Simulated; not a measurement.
# BeO3H3I, a composed functional: a self-consistent calculation at fixed positions

Program: an electronic-structure code (development build), plane waves with its own PAW datasets. The system is an isolated atom, molecule or cluster in a periodic box.

## Input

Lengths are in Å, energies in eV and positions fractional. Keys for the starting density, mixing and convergence are left out.

```yaml
crystal:
  lattice:
    - [11.456102, 0.0, 0.0]
    - [0.0, 11.456102, 0.0]
    - [0.0, 0.0, 11.456102]
  atoms:
    - { symbol: Be, position: [0.5, 0.5, 0.5] }
    - { symbol: O, position: [0.574540949, 0.574540949, 0.574540949] }
    - { symbol: H, position: [0.563844039, 0.563844039, 0.657922767] }
    - { symbol: O, position: [0.574540949, 0.425459051, 0.425459051] }
    - { symbol: H, position: [0.626563191, 0.373436809, 0.467515536] }
    - { symbol: O, position: [0.425459051, 0.574540949, 0.425459051] }
    - { symbol: H, position: [0.373436809, 0.626563191, 0.467515536] }
    - { symbol: I, position: [0.387089994, 0.387089994, 0.612910006] }
kpoints:
  mp_grid: { grid: [1, 1, 1], shift: [0.0, 0.0, 0.0] }
magnetization:
  spin_polarized: false
scf:
  occupations: { method: fermi_dirac }
  lower_state_search: "off"
hamiltonian:
  pseudopotentials: { kind: paw }
  xc: { exchange: pbe, correlation: none }
basis:
  ecutwfc: 420
```

## Result

- Free energy: -9248.0317 eV per cell, -1156.0040 eV per atom (its zero depends on the PAW datasets)
- Energy extrapolated to zero smearing: -9247.8637 eV per cell
- Valence electrons: 40
- k-points at the start of the run: 1
- Spin: not polarised

Electrons near each atom are the smooth valence density's integral over a sphere (radii in Å: Be 1.31, O 0.95, H 0.66, I 1.40). The spheres may overlap, only waves up to 11 Å⁻¹ are summed, and the values aren't ionic charges.

| Atom | Electrons |
|---|---|
| Be 1 | 5.93 |
| O 2 | 5.78 |
| H 3 | 1.04 |
| O 4 | 5.77 |
| H 5 | 1.04 |
| O 6 | 5.77 |
| H 7 | 1.04 |
| I 8 | 14.98 |

Long-wave Fourier components of the smooth valence density, as its integral over the cell times exp(-iG·r), in electrons:

| h k l | d, Å | Re | Im |
|---|---|---|---|
| 0 0 1 | 11.456 | -32.2 | 8.09 |
| 0 1 0 | 11.456 | -32.2 | -7.49 |
| 1 0 0 | 11.456 | -32.2 | -7.49 |
| 0 1 1 | 8.101 | 31.2 | -0.50 |
| 0 1 -1 | 8.101 | 21.0 | 10.7 |
| 1 0 1 | 8.101 | 31.2 | -0.50 |
| 1 0 -1 | 8.101 | 21.0 | 10.7 |
| 1 1 0 | 8.101 | 21.3 | 10.0 |
| 1 -1 0 | 8.101 | 30.9 | 0.00 |
| 1 1 1 | 6.614 | -25.2 | -8.85 |
| 1 1 -1 | 6.614 | -11.1 | -4.54 |
| 1 -1 1 | 6.614 | -24.5 | 9.85 |
| 1 -1 -1 | 6.614 | -24.5 | -9.85 |
| 0 0 2 | 5.728 | 14.4 | -9.73 |

This state isn't known to be the ground state.
